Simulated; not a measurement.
# Cs2Sb2O4, r2SCAN with spin-orbit coupling: a self-consistent calculation at fixed positions

Program: an electronic-structure code (development build), plane waves with its own PAW datasets. The cell matches entry 2007633 of the Crystallography Open Database, at 0.986 times its volume per atom.

## Input

Lengths are in Å, energies in eV and positions fractional. Keys for the starting density, mixing and convergence are left out.

```yaml
crystal:
  lattice:
    - [4.031651, 4.862681, 0.0]
    - [4.031651, -4.862681, 0.0]
    - [2.932546, 0.0, -4.711333]
  atoms:
    - { symbol: Cs, position: [0.64782, 0.35218, 0.75] }
    - { symbol: Cs, position: [0.35218, 0.64782, 0.25] }
    - { symbol: Sb, position: [0.08025, 0.91975, 0.75] }
    - { symbol: Sb, position: [0.91975, 0.08025, 0.25] }
    - { symbol: O, position: [0.7868, 0.8742, 0.7015] }
    - { symbol: O, position: [0.1258, 0.2132, 0.7985] }
    - { symbol: O, position: [0.2132, 0.1258, 0.2985] }
    - { symbol: O, position: [0.8742, 0.7868, 0.2015] }
kpoints:
  mp_grid: { grid: [3, 3, 4], shift: [0.0, 0.0, 0.0] }
magnetization:
  noncollinear: true
  spin_orbit: true
scf:
  occupations: { method: fermi_dirac, width: 0.0173 }
hamiltonian:
  pseudopotentials: { kind: paw_fr }
  xc: r2scan
basis:
  ecutwfc: 500
```

## Result

- Free energy: -26599.6072 eV per cell, -3324.9509 eV per atom (its zero depends on the PAW datasets)
- Energy extrapolated to zero smearing: -26599.6072 eV per cell
- Valence electrons: 72
- k-points at the start of the run: 14
- Spin: spinor wavefunctions, with every site's spin moment under 0.01 μB

Electrons near each atom are the smooth valence density's integral over a sphere (radii in Å: Cs 1.40, Sb 1.40, O 0.95). The spheres may overlap, only waves up to 11 Å⁻¹ are summed, and the values aren't ionic charges.

| Atom | Electrons |
|---|---|
| Cs 1 | 6.70 |
| Cs 2 | 6.70 |
| Sb 3 | 13.51 |
| Sb 4 | 13.51 |
| O 5 | 5.75 |
| O 6 | 5.75 |
| O 7 | 5.75 |
| O 8 | 5.75 |

Long-wave Fourier components of the smooth valence density, as the integral over the cell of the density times exp(-iG·r), in electrons:

| h k l | d, Å | Re | Im |
|---|---|---|---|
| 0 1 0 | 5.598 | 24.6 | 0.00 |
| 1 0 0 | 5.598 | 24.6 | 0.00 |
| 1 -1 0 | 4.863 | 27.9 | 0.00 |
| 0 1 1 | 4.757 | -1.20 | 0.00 |
| 1 0 1 | 4.757 | 1.20 | 0.00 |
| 1 1 0 | 3.423 | 16.5 | 0.00 |
| 1 -1 1 | 3.384 | 13.7 | 0.00 |
| 1 -1 -1 | 3.384 | -13.7 | 0.00 |
| 0 2 1 | 3.055 | -28.6 | 0.00 |
| 2 0 1 | 3.055 | 28.6 | 0.00 |
| 0 1 -1 | 3.019 | 0.36 | 0.00 |
| 1 0 -1 | 3.019 | -0.36 | 0.00 |
| 1 -2 0 | 2.930 | 11.8 | 0.00 |
| 2 -1 0 | 2.930 | 11.8 | 0.00 |

This state isn't known to be the ground state.
